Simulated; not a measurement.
# HSiGaCa, PBEsol with spin-orbit coupling: a self-consistent calculation at fixed positions

Program: an electronic-structure code (development build), plane waves with its own PAW datasets. The cell matches entry 4124017 of the Crystallography Open Database, at 0.994 times its volume per atom.

## Input

Lengths are in Å, energies in eV and positions fractional. Keys for the starting density, mixing and convergence are left out.

```yaml
crystal:
  lattice:
    - [4.082382, 0.0, 0.0]
    - [-2.041191, 3.53545, 0.0]
    - [0.0, 0.0, 4.752651]
  atoms:
    - { symbol: H, position: [0.6667, 0.3333, 0.925] }
    - { symbol: Si, position: [0.3333, 0.6667, 0.4337] }
    - { symbol: Ga, position: [0.6667, 0.3333, 0.5568] }
    - { symbol: Ca, position: [0.0, 0.0, 0.0] }
kpoints:
  mp_grid: { grid: [5, 5, 4], shift: [0.0, 0.0, 0.5] }
magnetization:
  noncollinear: true
  spin_orbit: true
scf:
  occupations: { method: fermi_dirac, width: 0.0972 }
hamiltonian:
  pseudopotentials: { kind: paw_fr }
  xc: pbesol
basis:
  ecutwfc: 420
```

## Result

- Free energy: -6175.8116 eV per cell, -1543.9529 eV per atom (its zero depends on the PAW datasets)
- Energy extrapolated to zero smearing: -6175.8097 eV per cell
- Valence electrons: 28
- k-points at the start of the run: 30
- Spin: spinor wavefunctions, with every site's spin moment under 0.01 μB

Electrons near each atom are the smooth valence density's integral over a sphere (radii in Å: H 0.66, Si 1.40, Ga 1.40, Ca 1.40). The spheres may overlap, only waves up to 11 Å⁻¹ are summed, and the values aren't ionic charges.

| Atom | Electrons |
|---|---|
| H 1 | 0.66 |
| Si 2 | 3.36 |
| Ga 3 | 12.30 |
| Ca 4 | 8.46 |

Long-wave Fourier components of the smooth valence density, as its integral over the cell times exp(-iG·r), in electrons:

| h k l | d, Å | Re | Im |
|---|---|---|---|
| 0 0 1 | 4.753 | -4.24 | 3.22 |
| 0 1 0 | 3.535 | 0.14 | -7.77 |
| 1 0 0 | 3.535 | 0.14 | 7.77 |
| 1 -1 0 | 3.535 | 0.14 | -7.77 |
| 0 1 1 | 2.837 | 12.8 | 4.43 |
| 0 1 -1 | 2.837 | 6.29 | 7.41 |
| 1 0 1 | 2.837 | 6.29 | -7.41 |
| 1 0 -1 | 2.837 | 12.8 | -4.43 |
| 1 -1 1 | 2.837 | 12.8 | 4.42 |
| 1 -1 -1 | 2.837 | 6.29 | 7.41 |
| 0 0 2 | 2.376 | 11.0 | -4.44 |
| 1 1 0 | 2.041 | 11.2 | 0.00 |
| 1 -2 0 | 2.041 | 11.2 | 0.00 |
| 2 -1 0 | 2.041 | 11.2 | 0.00 |

This state isn't known to be the ground state.
